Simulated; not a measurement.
# Rb2Cl6V2, PBE: a self-consistent calculation at fixed positions

Program: an electronic-structure code (development build), plane waves with its own PAW datasets. The cell is strained, with displaced atoms. It was generated, and needn't be a real material.

## Input

Lengths are in Å, energies in eV and positions fractional. Keys for the starting density, mixing and convergence are left out.

```yaml
crystal:
  lattice:
    - [7.081708, 0.105807, 0.022472]
    - [-3.449222, 5.817878, 0.124677]
    - [0.019074, 0.133212, 5.783427]
  atoms:
    - { symbol: Rb, position: [0.302956, 0.652221, 0.751656] }
    - { symbol: Rb, position: [0.648462, 0.313333, 0.225452] }
    - { symbol: Cl, position: [0.180148, 0.330757, 0.244805] }
    - { symbol: Cl, position: [0.84747, 0.170067, 0.764421] }
    - { symbol: Cl, position: [0.666167, 0.825323, 0.247213] }
    - { symbol: Cl, position: [0.847087, 0.690989, 0.713856] }
    - { symbol: Cl, position: [0.169761, 0.8254, 0.210598] }
    - { symbol: Cl, position: [0.321086, 0.135966, 0.774344] }
    - { symbol: V, position: [0.024973, 0.013684, 0.977584] }
    - { symbol: V, position: [0.98153, 0.008127, 0.534865] }
kpoints:
  mp_grid: { grid: [3, 3, 3], shift: [0.0, 0.5, 0.5] }
magnetization:
  spin_polarized: false
scf:
  occupations: { method: fermi_dirac }
  lower_state_search: "off"
hamiltonian:
  pseudopotentials: { kind: paw }
  xc: pbe
basis:
  ecutwfc: 420
```

## Result

- Free energy: -18848.6315 eV per cell, -1884.8632 eV per atom (its zero depends on the PAW datasets)
- Energy extrapolated to zero smearing: -18848.4501 eV per cell
- Valence electrons: 86
- k-points at the start of the run: 14
- Spin: not polarised

Electrons near each atom are the smooth valence density's integral over a sphere (radii in Å: Rb 1.40, Cl 1.28, V 1.40). The spheres may overlap, only waves up to 11 Å⁻¹ are summed, and the values aren't ionic charges.

| Atom | Electrons |
|---|---|
| Rb 1 | 7.46 |
| Rb 2 | 7.45 |
| Cl 3 | 6.27 |
| Cl 4 | 6.38 |
| Cl 5 | 6.22 |
| Cl 6 | 6.41 |
| Cl 7 | 6.26 |
| Cl 8 | 6.38 |
| V 9 | 12.47 |
| V 10 | 12.50 |

Long-wave Fourier components of the smooth valence density, as its integral over the cell times exp(-iG·r), in electrons:

| h k l | d, Å | Re | Im |
|---|---|---|---|
| 1 0 0 | 6.144 | 22.7 | -2.60 |
| 1 -1 0 | 5.981 | 21.2 | 0.59 |
| 0 1 0 | 5.864 | 22.9 | -1.00 |
| 0 0 1 | 5.779 | 3.17 | 4.00 |
| 1 0 1 | 4.271 | 1.52 | 2.32 |
| 0 1 1 | 4.214 | -0.42 | 2.23 |
| 1 -1 -1 | 4.196 | 0.29 | -6.00 |
| 1 0 -1 | 4.150 | -2.58 | -11.1 |
| 1 -1 1 | 4.117 | -2.86 | -0.47 |
| 0 1 -1 | 4.024 | 3.13 | -6.31 |
| 2 -1 0 | 3.540 | 19.0 | 3.01 |
| 1 1 0 | 3.467 | 19.3 | 0.51 |
| 1 -2 0 | 3.379 | 19.0 | 0.17 |
| 2 0 0 | 3.072 | 0.96 | -1.50 |

This state isn't known to be the ground state.
